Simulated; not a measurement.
# Cm2O4, r2SCAN: a self-consistent calculation at fixed positions

Program: an electronic-structure code (development build), plane waves with its own PAW datasets. The cell is a known structure type with other elements put in, at an estimated volume. It was generated, and needn't be a real material.

## Input

Lengths are in Å, energies in eV and positions fractional. Keys for the starting density, mixing and convergence are left out.

```yaml
crystal:
  lattice:
    - [2.66748055, 2.66748055, 0.0]
    - [-2.66748055, 2.66748055, 0.0]
    - [0.0, 0.0, 5.3349611]
  atoms:
    - { symbol: Cm, position: [0.0, 0.0, 0.0], spin: 6.0 }
    - { symbol: Cm, position: [0.5, 0.5, 0.5], spin: 6.0 }
    - { symbol: O, position: [0.5, 0.0, 0.25] }
    - { symbol: O, position: [0.0, 0.5, 0.75] }
    - { symbol: O, position: [0.5, 0.0, 0.75] }
    - { symbol: O, position: [0.0, 0.5, 0.25] }
kpoints:
  mp_grid: { grid: [5, 5, 4], shift: [0.0, 0.0, 0.5] }
magnetization:
  spin_polarized: true
scf:
  occupations: { method: gaussian, width: 0.0583 }
hamiltonian:
  pseudopotentials: { kind: paw }
  xc: r2scan
basis:
  ecutwfc: 500
```

## Result

- Free energy: -34680.7799 eV per cell, -5780.1300 eV per atom (its zero depends on the PAW datasets)
- Energy extrapolated to zero smearing: -34680.7774 eV per cell
- Valence electrons: 60
- k-points at the start of the run: 12
- Spin: collinear
- Total spin moment of the cell: about 12.0 μB

Electrons near each atom are the smooth valence density's integral over a sphere (radii in Å: Cm 1.40, O 0.95). The spheres may overlap, only waves up to 11 Å⁻¹ are summed, and the values aren't ionic charges. The spin moments are the program's own, from other spheres that don't overlap.

| Atom | Electrons | Spin moment, μB |
|---|---|---|
| Cm 1 | 15.49 | 5.84 |
| Cm 2 | 15.49 | 5.84 |
| O 3 | 5.74 | -0.15 |
| O 4 | 5.74 | -0.15 |
| O 5 | 5.74 | -0.15 |
| O 6 | 5.74 | -0.15 |

Long-wave Fourier components of the smooth valence density, as its integral over the cell times exp(-iG·r), in electrons:

| h k l | d, Å | Re | Im |
|---|---|---|---|
| 0 1 1 | 3.080 | 19.6 | 0.00 |
| 0 1 -1 | 3.080 | 19.6 | 0.00 |
| 1 0 1 | 3.080 | 19.6 | 0.00 |
| 1 0 -1 | 3.080 | 19.6 | 0.00 |
| 0 0 2 | 2.667 | -0.04 | 0.00 |
| 1 1 0 | 2.667 | -0.03 | 0.00 |
| 1 -1 0 | 2.667 | -0.03 | 0.00 |
| 0 2 0 | 1.886 | 20.8 | 0.00 |
| 1 1 2 | 1.886 | 20.8 | 0.00 |
| 1 1 -2 | 1.886 | 20.8 | 0.00 |
| 1 -1 2 | 1.886 | 20.8 | 0.00 |
| 1 -1 -2 | 1.886 | 20.8 | 0.00 |
| 2 0 0 | 1.886 | 20.8 | 0.00 |
| 0 1 3 | 1.609 | 6.56 | 0.00 |

This state isn't known to be the ground state. An open f shell has many self-consistent states, and a run often ends in a higher one.
